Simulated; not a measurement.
# Nb2Rh2, r2SCAN: a self-consistent calculation at fixed positions

Program: an electronic-structure code (development build), plane waves with its own PAW datasets. The cell matches entry 1522782 of the Crystallography Open Database, at 1.033 times its volume per atom.

## Input

Lengths are in Å, energies in eV and positions fractional. Keys for the starting density, mixing and convergence are left out.

```yaml
crystal:
  lattice:
    - [4.558838, 0.0, 0.0]
    - [0.0, 2.843461, 0.0]
    - [0.0, 0.0, 4.860065]
  atoms:
    - { symbol: Nb, position: [0.25, 0.0, 0.182] }
    - { symbol: Nb, position: [0.75, 0.0, 0.818] }
    - { symbol: Rh, position: [0.25, 0.5, 0.672] }
    - { symbol: Rh, position: [0.75, 0.5, 0.328] }
kpoints:
  mp_grid: { grid: [4, 6, 4], shift: [0.0, 0.5, 0.0] }
magnetization:
  spin_polarized: false
scf:
  occupations: { method: fermi_dirac }
  lower_state_search: "off"
hamiltonian:
  pseudopotentials: { kind: paw }
  xc: r2scan
basis:
  ecutwfc: 500
```

## Result

- Free energy: -21959.4997 eV per cell, -5489.8749 eV per atom (its zero depends on the PAW datasets)
- Energy extrapolated to zero smearing: -21959.4378 eV per cell
- Valence electrons: 60
- k-points at the start of the run: 27
- Spin: not polarised

Electrons near each atom are the smooth valence density's integral over a sphere (radii in Å: Nb 1.40, Rh 1.40). The spheres may overlap, only waves up to 11 Å⁻¹ are summed, and the values aren't ionic charges.

| Atom | Electrons |
|---|---|
| Nb 1 | 11.44 |
| Nb 2 | 11.44 |
| Rh 3 | 16.50 |
| Rh 4 | 16.50 |

Long-wave Fourier components of the smooth valence density, as its integral over the cell times exp(-iG·r), in electrons:

| h k l | d, Å | Re | Im |
|---|---|---|---|
| 0 0 1 | 4.860 | -5.07 | 0.00 |
| 1 0 1 | 3.325 | 6.80 | 0.00 |
| 1 0 -1 | 3.325 | -6.80 | 0.00 |
| 0 1 0 | 2.844 | -7.84 | 0.00 |
| 0 1 1 | 2.454 | 12.5 | 0.00 |
| 0 1 -1 | 2.454 | 12.5 | 0.00 |
| 0 0 2 | 2.430 | -16.5 | 0.00 |
| 2 0 0 | 2.279 | -25.2 | 0.00 |
| 1 1 1 | 2.161 | -20.8 | 0.00 |
| 1 1 -1 | 2.161 | 20.8 | 0.00 |
| 1 -1 1 | 2.161 | -20.8 | 0.00 |
| 1 -1 -1 | 2.161 | 20.8 | 0.00 |
| 1 0 2 | 2.144 | -18.5 | 0.00 |
| 1 0 -2 | 2.144 | 18.5 | 0.00 |

This state isn't known to be the ground state.
